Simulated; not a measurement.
# Ce4Sb2, PBE +U: a self-consistent calculation at fixed positions

Program: an electronic-structure code (development build), plane waves with its own PAW datasets. The cell matches entry 8100588 of the Crystallography Open Database, at 0.977 times its volume per atom.

## Input

Lengths are in Å, energies in eV and positions fractional. Keys for the starting density, mixing and convergence are left out.

```yaml
crystal:
  lattice:
    - [-2.25153588, 2.25153588, 8.86176342]
    - [2.25153588, -2.25153588, 8.86176342]
    - [2.25153588, 2.25153588, -8.86176342]
  atoms:
    - { symbol: Ce, position: [0.5, 0.0, 0.5] }
    - { symbol: Ce, position: [0.0, 0.5, 0.5] }
    - { symbol: Ce, position: [0.17903, 0.17903, 0.0] }
    - { symbol: Ce, position: [0.82097, 0.82097, 0.0] }
    - { symbol: Sb, position: [0.36247, 0.36247, 0.0] }
    - { symbol: Sb, position: [0.63753, 0.63753, 0.0] }
kpoints:
  mp_grid: { grid: [4, 4, 6], shift: [0.0, 0.0, 0.5] }
magnetization:
  spin_polarized: true
scf:
  occupations: { method: fermi_dirac }
hamiltonian:
  pseudopotentials: { kind: paw }
  xc: pbe
  hubbard:
    projectors: all-electron-ortho-atomic
    sites: [{ species: Ce, l: f, u_eff: 6.73 }]
basis:
  ecutwfc: 420
```

## Result

- Free energy: -39273.3398 eV per cell, -6545.5566 eV per atom (its zero depends on the PAW datasets)
- Energy extrapolated to zero smearing: -39273.2483 eV per cell
- Valence electrons: 78
- k-points at the start of the run: 48 (the crystal's symmetry wasn't imposed)
- Spin: collinear
- Total spin moment of the cell: about 5.5 μB

Electrons near each atom are the smooth valence density's integral over a sphere (radii in Å: Ce 1.40, Sb 1.40). The spheres may overlap, only waves up to 11 Å⁻¹ are summed, and the values aren't ionic charges. The spin moments are the program's own, from other spheres that don't overlap.

| Atom | Electrons | Spin moment, μB |
|---|---|---|
| Ce 1 | 9.51 | 1.20 |
| Ce 2 | 9.51 | 1.20 |
| Ce 3 | 9.30 | 1.12 |
| Ce 4 | 9.30 | 1.12 |
| Sb 5 | 13.29 | -0.02 |
| Sb 6 | 13.29 | -0.02 |

Long-wave Fourier components of the smooth valence density, as its integral over the cell times exp(-iG·r), in electrons:

| h k l | d, Å | Re | Im |
|---|---|---|---|
| 1 1 -1 | 8.862 | 3.56 | 0.00 |
| 2 2 -2 | 4.431 | -10.1 | 0.00 |
| 0 1 0 | 4.364 | -8.50 | 0.00 |
| 0 1 -1 | 4.364 | -8.50 | 0.00 |
| 1 0 0 | 4.364 | -8.50 | 0.00 |
| 1 0 -1 | 4.364 | -8.50 | 0.00 |
| 1 2 -2 | 3.581 | 5.97 | 0.00 |
| 1 2 -1 | 3.581 | 5.97 | 0.00 |
| 2 1 -2 | 3.581 | 5.97 | 0.00 |
| 2 1 -1 | 3.581 | 5.97 | 0.00 |
| 0 0 1 | 3.184 | 18.7 | 0.00 |
| 1 -1 0 | 3.184 | 18.7 | 0.00 |
| 0 2 -1 | 2.997 | -17.5 | 0.00 |
| 1 1 0 | 2.997 | -17.5 | 0.00 |

This state isn't known to be the ground state. An open f shell has many self-consistent states, and a run often ends in a higher one.
